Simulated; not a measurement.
# Sr4O8Pb2, PBE: a self-consistent calculation at fixed positions

Program: an electronic-structure code (development build), plane waves with its own PAW datasets. The cell matches entry 1528937 of the Crystallography Open Database, at 0.986 times its volume per atom.

## Input

Lengths are in Å, energies in eV and positions fractional. Keys for the starting density, mixing and convergence are left out.

```yaml
crystal:
  lattice:
    - [6.125719, 0.0, 0.0]
    - [0.0, 10.012143, 0.0]
    - [0.0, 0.0, 3.481359]
  atoms:
    - { symbol: Sr, position: [0.077, 0.319, 0.5] }
    - { symbol: Sr, position: [0.923, 0.681, 0.5] }
    - { symbol: Sr, position: [0.577, 0.181, 0.5] }
    - { symbol: Sr, position: [0.423, 0.819, 0.5] }
    - { symbol: O, position: [0.36, 0.31, 0.0] }
    - { symbol: O, position: [0.64, 0.69, 0.0] }
    - { symbol: O, position: [0.86, 0.19, 0.0] }
    - { symbol: O, position: [0.14, 0.81, 0.0] }
    - { symbol: O, position: [0.22, 0.05, 0.5] }
    - { symbol: O, position: [0.78, 0.95, 0.5] }
    - { symbol: O, position: [0.72, 0.45, 0.5] }
    - { symbol: O, position: [0.28, 0.55, 0.5] }
    - { symbol: Pb, position: [0.0, 0.0, 0.0] }
    - { symbol: Pb, position: [0.5, 0.5, 0.0] }
kpoints:
  mp_grid: { grid: [3, 2, 5], shift: [0.0, 0.5, 0.5] }
magnetization:
  spin_polarized: false
scf:
  occupations: { method: fermi_dirac }
  lower_state_search: "off"
hamiltonian:
  pseudopotentials: { kind: paw }
  xc: pbe
basis:
  ecutwfc: 420
```

## Result

- Free energy: -42537.6963 eV per cell, -3038.4069 eV per atom (its zero depends on the PAW datasets)
- Energy extrapolated to zero smearing: -42537.6963 eV per cell
- Valence electrons: 116
- k-points at the start of the run: 6
- Spin: not polarised

Electrons near each atom are the smooth valence density's integral over a sphere (radii in Å: Sr 1.40, O 0.95, Pb 1.40). The spheres may overlap, only waves up to 11 Å⁻¹ are summed, and the values aren't ionic charges.

| Atom | Electrons |
|---|---|
| Sr 1 | 8.17 |
| Sr 2 | 8.17 |
| Sr 3 | 8.17 |
| Sr 4 | 8.17 |
| O 5 | 5.69 |
| O 6 | 5.69 |
| O 7 | 5.69 |
| O 8 | 5.69 |
| O 9 | 5.63 |
| O 10 | 5.63 |
| O 11 | 5.63 |
| O 12 | 5.63 |
| Pb 13 | 12.22 |
| Pb 14 | 12.22 |

Long-wave Fourier components of the smooth valence density, as its integral over the cell times exp(-iG·r), in electrons:

| h k l | d, Å | Re | Im |
|---|---|---|---|
| 1 1 0 | 5.225 | 20.2 | 0.00 |
| 1 -1 0 | 5.225 | 20.2 | 0.00 |
| 0 2 0 | 5.006 | 4.28 | 0.00 |
| 1 2 0 | 3.876 | 7.61 | 0.00 |
| 1 -2 0 | 3.876 | -7.61 | 0.00 |
| 0 0 1 | 3.481 | -5.26 | 0.00 |
| 2 0 0 | 3.063 | 5.21 | 0.00 |
| 1 3 0 | 2.931 | 21.7 | 0.00 |
| 1 -3 0 | 2.931 | 21.7 | 0.00 |
| 2 1 0 | 2.929 | 0.84 | 0.00 |
| 2 -1 0 | 2.929 | -0.84 | 0.00 |
| 1 1 1 | 2.897 | 22.2 | 0.00 |
| 1 1 -1 | 2.897 | 22.2 | 0.00 |
| 1 -1 1 | 2.897 | 22.2 | 0.00 |

This state isn't known to be the ground state.
